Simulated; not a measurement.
# P10Ag3, r2SCAN: a self-consistent calculation at fixed positions

Program: an electronic-structure code (development build), plane waves with its own PAW datasets. The cell is a crystal's, with a point defect. It was generated, and needn't be a real material.

## Input

Lengths are in Å, energies in eV and positions fractional. Keys for the starting density, mixing and convergence are left out.

```yaml
crystal:
  lattice:
    - [6.371454, 3.708797, -0.000273]
    - [6.344568, -3.662537, -0.02358]
    - [3.130597, -0.006517, -5.630083]
  atoms:
    - { symbol: P, position: [0.73314, 0.230743, 0.544637] }
    - { symbol: P, position: [0.390955, 0.940581, 0.28463] }
    - { symbol: P, position: [0.943265, 0.394149, 0.274419] }
    - { symbol: Ag, position: [0.703451, 0.714945, 0.024411] }
    - { symbol: P, position: [0.184766, 0.19076, 0.045621] }
    - { symbol: P, position: [0.651762, 0.193669, 0.268372] }
    - { symbol: P, position: [0.200408, 0.634286, 0.265224] }
    - { symbol: Ag, position: [0.406879, 0.402828, 0.800836] }
    - { symbol: Ag, position: [0.010487, 0.00052, 0.986005] }
    - { symbol: P, position: [0.377582, 0.092243, 0.504986] }
    - { symbol: P, position: [0.078619, 0.38666, 0.509951] }
    - { symbol: P, position: [0.508103, 0.512589, 0.047064] }
    - { symbol: P, position: [0.917598, 0.919409, 0.72433] }
kpoints:
  mp_grid: { grid: [3, 3, 3], shift: [0.5, 0.5, 0.0] }
magnetization:
  spin_polarized: false
scf:
  occupations: { method: fermi_dirac, width: 0.047 }
  lower_state_search: "off"
hamiltonian:
  pseudopotentials: { kind: paw }
  xc: r2scan
basis:
  ecutwfc: 500
```

## Result

- Free energy: -30401.4351 eV per cell, -2338.5719 eV per atom (its zero depends on the PAW datasets)
- Energy extrapolated to zero smearing: -30401.4198 eV per cell
- Valence electrons: 107
- k-points at the start of the run: 14
- Spin: not polarised

Electrons near each atom are the smooth valence density's integral over a sphere (radii in Å: P 1.39, Ag 1.40). The spheres may overlap, only waves up to 11 Å⁻¹ are summed, and the values aren't ionic charges.

| Atom | Electrons |
|---|---|
| P 1 | 5.10 |
| P 2 | 4.75 |
| P 3 | 5.13 |
| Ag 4 | 18.24 |
| P 5 | 4.86 |
| P 6 | 4.90 |
| P 7 | 4.80 |
| Ag 8 | 18.18 |
| Ag 9 | 18.17 |
| P 10 | 4.93 |
| P 11 | 4.97 |
| P 12 | 4.96 |
| P 13 | 4.67 |

Long-wave Fourier components of the smooth valence density, as its integral over the cell times exp(-iG·r), in electrons:

| h k l | d, Å | Re | Im |
|---|---|---|---|
| 1 0 0 | 6.168 | -1.22 | 2.03 |
| 0 1 0 | 6.114 | 0.52 | -4.68 |
| 0 0 1 | 5.624 | 31.8 | 3.10 |
| 1 1 0 | 5.551 | 7.79 | 5.47 |
| 1 1 1 | 5.519 | -11.2 | 4.82 |
| 0 1 1 | 4.854 | 13.4 | 10.5 |
| 1 0 1 | 4.846 | 10.9 | 2.58 |
| 1 0 -1 | 3.696 | -1.52 | 15.2 |
| 1 -1 0 | 3.686 | 37.2 | 0.20 |
| 0 1 -1 | 3.669 | -2.86 | 20.5 |
| 2 1 1 | 3.632 | 31.0 | -15.6 |
| 1 2 1 | 3.614 | 29.2 | -9.90 |
| 2 1 0 | 3.320 | 19.6 | -17.3 |
| 1 2 0 | 3.295 | 21.2 | -20.9 |

This state isn't known to be the ground state.
